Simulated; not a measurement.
# Pd2H2, PBE: a self-consistent calculation at fixed positions

Program: an electronic-structure code (development build), plane waves with its own PAW datasets. The cell is disordered. It was generated, and needn't be a real material.

## Input

Lengths are in Å, energies in eV and positions fractional. Keys for the starting density, mixing and convergence are left out.

```yaml
crystal:
  lattice:
    - [3.160994, 0.460521, 0.467469]
    - [-0.184351, 3.65078, -0.27337]
    - [-0.266113, -0.028096, 2.906432]
  atoms:
    - { symbol: Pd, position: [0.376773, 0.574287, 0.370581] }
    - { symbol: Pd, position: [0.846802, 0.997977, 0.985572] }
    - { symbol: H, position: [0.330438, 0.226563, 0.883798] }
    - { symbol: H, position: [0.265312, 0.081619, 0.426051] }
kpoints:
  mp_grid: { grid: [6, 5, 6], shift: [0.0, 0.5, 0.5] }
magnetization:
  spin_polarized: false
scf:
  occupations: { method: fermi_dirac }
  lower_state_search: "off"
hamiltonian:
  pseudopotentials: { kind: paw }
  xc: pbe
basis:
  ecutwfc: 420
```

## Result

- Free energy: -13976.4239 eV per cell, -3494.1060 eV per atom (its zero depends on the PAW datasets)
- Energy extrapolated to zero smearing: -13976.4100 eV per cell
- Valence electrons: 38
- k-points at the start of the run: 90
- Spin: not polarised

Electrons near each atom are the smooth valence density's integral over a sphere (radii in Å: Pd 1.40, H 0.66). The spheres may overlap, only waves up to 11 Å⁻¹ are summed, and the values aren't ionic charges.

| Atom | Electrons |
|---|---|
| Pd 1 | 17.58 |
| Pd 2 | 17.57 |
| H 3 | 0.66 |
| H 4 | 0.64 |

Long-wave Fourier components of the smooth valence density, as the integral over the cell of the density times exp(-iG·r), in electrons:

| h k l | d, Å | Re | Im |
|---|---|---|---|
| 0 1 0 | 3.640 | 2.08 | 5.11 |
| 1 0 0 | 3.212 | -2.10 | 0.31 |
| 0 0 1 | 2.904 | 3.44 | -7.11 |
| 1 1 0 | 2.519 | 14.3 | 11.0 |
| 0 1 -1 | 2.369 | 11.4 | -9.63 |
| 1 -1 0 | 2.311 | 8.70 | 15.1 |
| 1 0 1 | 2.222 | 4.02 | 16.0 |
| 0 1 1 | 2.183 | 16.1 | 3.43 |
| 1 0 -1 | 2.092 | 12.8 | 5.96 |
| 1 1 -1 | 1.913 | -1.53 | 9.18 |
| 1 -1 1 | 1.900 | 6.73 | 0.09 |
| 1 1 1 | 1.893 | 0.06 | 0.04 |
| 0 2 0 | 1.820 | 10.0 | -5.32 |
| 1 -1 -1 | 1.729 | -1.41 | 1.98 |

This state isn't known to be the ground state.
